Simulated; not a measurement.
# Fe5Y, r2SCAN: a self-consistent calculation at fixed positions

Program: an electronic-structure code (development build), plane waves with its own PAW datasets. The cell is strained, with displaced atoms. It was generated, and needn't be a real material.

## Input

Lengths are in Å, energies in eV and positions fractional. Keys for the starting density, mixing and convergence are left out.

```yaml
crystal:
  lattice:
    - [2.53164, 4.365354, 0.045155]
    - [-2.409567, 4.294875, 0.027517]
    - [0.014704, 0.034979, 3.984145]
  atoms:
    - { symbol: Fe, position: [0.494899, 0.490945, 0.494532] }
    - { symbol: Fe, position: [0.48866, 0.99599, 0.516479] }
    - { symbol: Fe, position: [0.00769, 0.500749, 0.424664] }
    - { symbol: "Y", position: [0.987113, 0.00019, 0.990171] }
    - { symbol: Fe, position: [0.34117, 0.329327, 0.948101] }
    - { symbol: Fe, position: [0.699422, 0.623356, 0.971642] }
kpoints:
  mp_grid: { grid: [4, 4, 5], shift: [0.0, 0.0, 0.5] }
magnetization:
  spin_polarized: false
scf:
  occupations: { method: fermi_dirac, width: 0.0501 }
  lower_state_search: "off"
hamiltonian:
  pseudopotentials: { kind: paw }
  xc: r2scan
basis:
  ecutwfc: 500
```

## Result

- Free energy: -26284.2071 eV per cell, -4380.7012 eV per atom (its zero depends on the PAW datasets)
- Energy extrapolated to zero smearing: -26284.1418 eV per cell
- Valence electrons: 91
- k-points at the start of the run: 42
- Spin: not polarised

Electrons near each atom are the smooth valence density's integral over a sphere (radii in Å: Fe 1.40, Y 1.40). The spheres may overlap, only waves up to 11 Å⁻¹ are summed, and the values aren't ionic charges.

| Atom | Electrons |
|---|---|
| Fe 1 | 16.03 |
| Fe 2 | 16.00 |
| Fe 3 | 16.04 |
| Y 4 | 8.97 |
| Fe 5 | 16.10 |
| Fe 6 | 15.99 |

Long-wave Fourier components of the smooth valence density, as its integral over the cell times exp(-iG·r), in electrons:

| h k l | d, Å | Re | Im |
|---|---|---|---|
| 1 0 0 | 4.343 | -17.6 | 0.04 |
| 1 1 0 | 4.328 | -18.5 | 0.94 |
| 0 1 0 | 4.239 | -22.1 | -2.77 |
| 0 0 1 | 3.984 | -5.53 | 1.89 |
| 1 0 1 | 2.957 | 9.29 | -4.60 |
| 1 1 1 | 2.956 | 4.08 | 0.66 |
| 1 0 -1 | 2.915 | 7.27 | 11.9 |
| 1 1 -1 | 2.907 | 5.95 | -1.93 |
| 0 1 1 | 2.906 | 3.82 | 2.54 |
| 0 1 -1 | 2.900 | 0.31 | -5.14 |
| 2 1 0 | 2.523 | 14.2 | -0.03 |
| 1 -1 0 | 2.470 | 12.9 | -5.31 |
| 1 2 0 | 2.462 | 13.5 | 0.41 |
| 2 0 0 | 2.172 | 19.1 | 4.37 |

This state isn't known to be the ground state.
